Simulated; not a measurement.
# O8Tb2Lu2, PBE: a self-consistent calculation at fixed positions

Program: an electronic-structure code (development build), plane waves with its own PAW datasets. The cell is a known structure type with other elements put in, at an estimated volume. It was generated, and needn't be a real material.

## Input

Lengths are in Å, energies in eV and positions fractional. Keys for the starting density, mixing and convergence are left out.

```yaml
crystal:
  lattice:
    - [5.474683, 0.0, 0.0]
    - [0.0, 5.666924, 0.0]
    - [-0.560162, 0.0, 5.258966]
  atoms:
    - { symbol: O, position: [0.0995, 0.0844, 0.2505] }
    - { symbol: O, position: [0.4005, 0.0844, 0.7495] }
    - { symbol: O, position: [0.9005, 0.9156, 0.7495] }
    - { symbol: O, position: [0.5995, 0.9156, 0.2505] }
    - { symbol: O, position: [0.5018, 0.433, 0.2704] }
    - { symbol: O, position: [0.9982, 0.433, 0.7296] }
    - { symbol: O, position: [0.4982, 0.567, 0.7296] }
    - { symbol: O, position: [0.0018, 0.567, 0.2704] }
    - { symbol: Tb, position: [0.25, 0.3038, 0.0] }
    - { symbol: Tb, position: [0.75, 0.6962, 0.0] }
    - { symbol: Lu, position: [0.25, 0.7681, 0.5] }
    - { symbol: Lu, position: [0.75, 0.2319, 0.5] }
kpoints:
  mp_grid: { grid: [4, 3, 4], shift: [0.5, 0.0, 0.0] }
magnetization:
  spin_polarized: false
scf:
  occupations: { method: fermi_dirac }
  lower_state_search: "off"
hamiltonian:
  pseudopotentials: { kind: paw }
  xc: pbe
basis:
  ecutwfc: 420
```

## Result

- Free energy: -53891.3870 eV per cell, -4490.9489 eV per atom (its zero depends on the PAW datasets)
- Energy extrapolated to zero smearing: -53890.7207 eV per cell
- Valence electrons: 136
- k-points at the start of the run: 16
- Spin: not polarised

Electrons near each atom are the smooth valence density's integral over a sphere (radii in Å: O 0.95, Tb 1.40, Lu 1.40). The spheres may overlap, only waves up to 11 Å⁻¹ are summed, and the values aren't ionic charges.

| Atom | Electrons |
|---|---|
| O 1 | 5.58 |
| O 2 | 5.58 |
| O 3 | 5.58 |
| O 4 | 5.58 |
| O 5 | 5.70 |
| O 6 | 5.70 |
| O 7 | 5.70 |
| O 8 | 5.70 |
| Tb 9 | 17.49 |
| Tb 10 | 17.49 |
| Lu 11 | 23.05 |
| Lu 12 | 23.05 |

Long-wave Fourier components of the smooth valence density, as its integral over the cell times exp(-iG·r), in electrons:

| h k l | d, Å | Re | Im |
|---|---|---|---|
| 0 1 0 | 5.667 | -6.67 | 0.00 |
| 0 0 1 | 5.259 | -14.7 | 0.00 |
| 1 1 0 | 3.926 | 6.76 | 0.00 |
| 1 -1 0 | 3.926 | -6.76 | 0.00 |
| 0 1 1 | 3.855 | -11.1 | 0.00 |
| 0 1 -1 | 3.855 | -11.1 | 0.00 |
| 1 1 -1 | 3.268 | -59.0 | 0.00 |
| 1 -1 -1 | 3.268 | 59.0 | 0.00 |
| 1 1 1 | 3.037 | -56.4 | 0.00 |
| 1 -1 1 | 3.037 | 56.4 | 0.00 |
| 0 2 0 | 2.833 | -29.6 | 0.00 |
| 2 0 0 | 2.722 | -31.7 | 0.00 |
| 0 0 2 | 2.630 | 20.2 | 0.00 |
| 2 0 -1 | 2.529 | 24.3 | 0.00 |

This state isn't known to be the ground state.
